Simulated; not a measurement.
# Ni2Sn2, LDA: a self-consistent calculation at fixed positions

Program: an electronic-structure code (development build), plane waves with its own PAW datasets. The cell matches entry 9008905 of the Crystallography Open Database, at 0.982 times its volume per atom.

## Input

Lengths are in Å, energies in eV and positions fractional. Keys for the starting density, mixing and convergence are left out.

```yaml
crystal:
  lattice:
    - [4.02364036, 0.0, 0.0]
    - [-2.01182018, 3.48457394, 0.0]
    - [0.0, 0.0, 5.09217133]
  atoms:
    - { symbol: Ni, position: [0.0, 0.0, 0.0] }
    - { symbol: Ni, position: [0.0, 0.0, 0.5] }
    - { symbol: Sn, position: [0.33333, 0.66667, 0.25] }
    - { symbol: Sn, position: [0.66666, 0.33333, 0.75] }
kpoints:
  mp_grid: { grid: [5, 5, 4], shift: [0.0, 0.0, 0.0] }
magnetization:
  spin_polarized: false
scf:
  occupations: { method: fermi_dirac }
  lower_state_search: "off"
hamiltonian:
  pseudopotentials: { kind: paw }
  xc: lda
basis:
  ecutwfc: 420
```

## Result

- Free energy: -23306.9005 eV per cell, -5826.7251 eV per atom (its zero depends on the PAW datasets)
- Energy extrapolated to zero smearing: -23306.8674 eV per cell
- Valence electrons: 64
- k-points at the start of the run: 15
- Spin: not polarised

Electrons near each atom are the smooth valence density's integral over a sphere (radii in Å: Ni 1.38, Sn 1.40). The spheres may overlap, only waves up to 11 Å⁻¹ are summed, and the values aren't ionic charges.

| Atom | Electrons |
|---|---|
| Ni 1 | 17.79 |
| Ni 2 | 17.79 |
| Sn 3 | 12.37 |
| Sn 4 | 12.37 |

Long-wave Fourier components of the smooth valence density, as the integral over the cell of the density times exp(-iG·r), in electrons:

| h k l | d, Å | Re | Im |
|---|---|---|---|
| 0 1 0 | 3.485 | 20.0 | 0.00 |
| 1 0 0 | 3.485 | 20.0 | 0.00 |
| 1 -1 0 | 3.485 | 20.0 | 0.00 |
| 0 1 1 | 2.876 | 13.5 | 0.00 |
| 0 1 -1 | 2.876 | -13.5 | 0.00 |
| 1 0 1 | 2.876 | -13.5 | 0.00 |
| 1 0 -1 | 2.876 | 13.5 | 0.00 |
| 1 -1 1 | 2.876 | 13.5 | 0.00 |
| 1 -1 -1 | 2.876 | -13.5 | 0.00 |
| 0 0 2 | 2.546 | 10.9 | 0.00 |
| 0 1 2 | 2.056 | 26.8 | 0.00 |
| 0 1 -2 | 2.056 | 26.8 | 0.00 |
| 1 0 2 | 2.056 | 26.8 | 0.00 |
| 1 0 -2 | 2.056 | 26.8 | 0.00 |

This state isn't known to be the ground state. Spin polarisation was switched off, and a magnetic state may lie much lower.
